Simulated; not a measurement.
# Pd2Ga4Tm2, PBE: a self-consistent calculation at fixed positions

Program: an electronic-structure code (development build), plane waves with its own PAW datasets. The cell is strained, with displaced atoms. It was generated, and needn't be a real material.

## Input

Lengths are in Å, energies in eV and positions fractional. Keys for the starting density, mixing and convergence are left out.

```yaml
crystal:
  lattice:
    - [4.255191, -0.050182, 0.071105]
    - [2.185101, -4.930784, 0.052363]
    - [-0.10736, 0.022148, -6.750312]
  atoms:
    - { symbol: Pd, position: [0.781668, 0.388932, 0.734786] }
    - { symbol: Pd, position: [0.217571, 0.575629, 0.272618] }
    - { symbol: Ga, position: [0.337793, 0.284747, 0.960946] }
    - { symbol: Ga, position: [0.710236, 0.707093, 0.440812] }
    - { symbol: Ga, position: [0.597705, 0.753114, 0.07844] }
    - { symbol: Ga, position: [0.4052, 0.258863, 0.558794] }
    - { symbol: Tm, position: [0.091801, 0.80544, 0.781396] }
    - { symbol: Tm, position: [0.91375, 0.184399, 0.211985] }
kpoints:
  mp_grid: { grid: [5, 4, 3], shift: [0.5, 0.0, 0.5] }
magnetization:
  spin_polarized: false
scf:
  occupations: { method: fermi_dirac }
  lower_state_search: "off"
hamiltonian:
  pseudopotentials: { kind: paw }
  xc: pbe
basis:
  ecutwfc: 420
```

## Result

- Free energy: -54904.8146 eV per cell, -6863.1018 eV per atom (its zero depends on the PAW datasets)
- Energy extrapolated to zero smearing: -54904.4295 eV per cell
- Valence electrons: 134
- k-points at the start of the run: 31
- Spin: not polarised

Electrons near each atom are the smooth valence density's integral over a sphere (radii in Å: Pd 1.40, Ga 1.40, Tm 1.40). The spheres may overlap, only waves up to 11 Å⁻¹ are summed, and the values aren't ionic charges.

| Atom | Electrons |
|---|---|
| Pd 1 | 17.53 |
| Pd 2 | 17.68 |
| Ga 3 | 12.29 |
| Ga 4 | 12.36 |
| Ga 5 | 12.25 |
| Ga 6 | 12.31 |
| Tm 7 | 20.97 |
| Tm 8 | 21.03 |

Long-wave Fourier components of the smooth valence density, as its integral over the cell times exp(-iG·r), in electrons:

| h k l | d, Å | Re | Im |
|---|---|---|---|
| 0 0 1 | 6.747 | 5.03 | -2.50 |
| 0 1 0 | 4.905 | -16.5 | -2.48 |
| 0 1 -1 | 3.979 | 9.65 | -1.80 |
| 0 1 1 | 3.956 | 3.94 | -0.20 |
| 1 1 0 | 3.935 | 11.6 | 4.20 |
| 1 0 0 | 3.869 | 11.0 | 0.85 |
| 1 1 -1 | 3.449 | 11.7 | -9.55 |
| 1 0 -1 | 3.396 | 0.72 | -6.22 |
| 0 0 2 | 3.374 | -27.0 | -3.62 |
| 1 1 1 | 3.352 | -0.74 | 0.22 |
| 1 0 1 | 3.318 | 6.04 | -5.66 |
| 0 1 -2 | 2.788 | 18.8 | 2.60 |
| 0 1 2 | 2.772 | -11.0 | -5.85 |
| 1 2 0 | 2.622 | 3.22 | -6.67 |

This state isn't known to be the ground state.
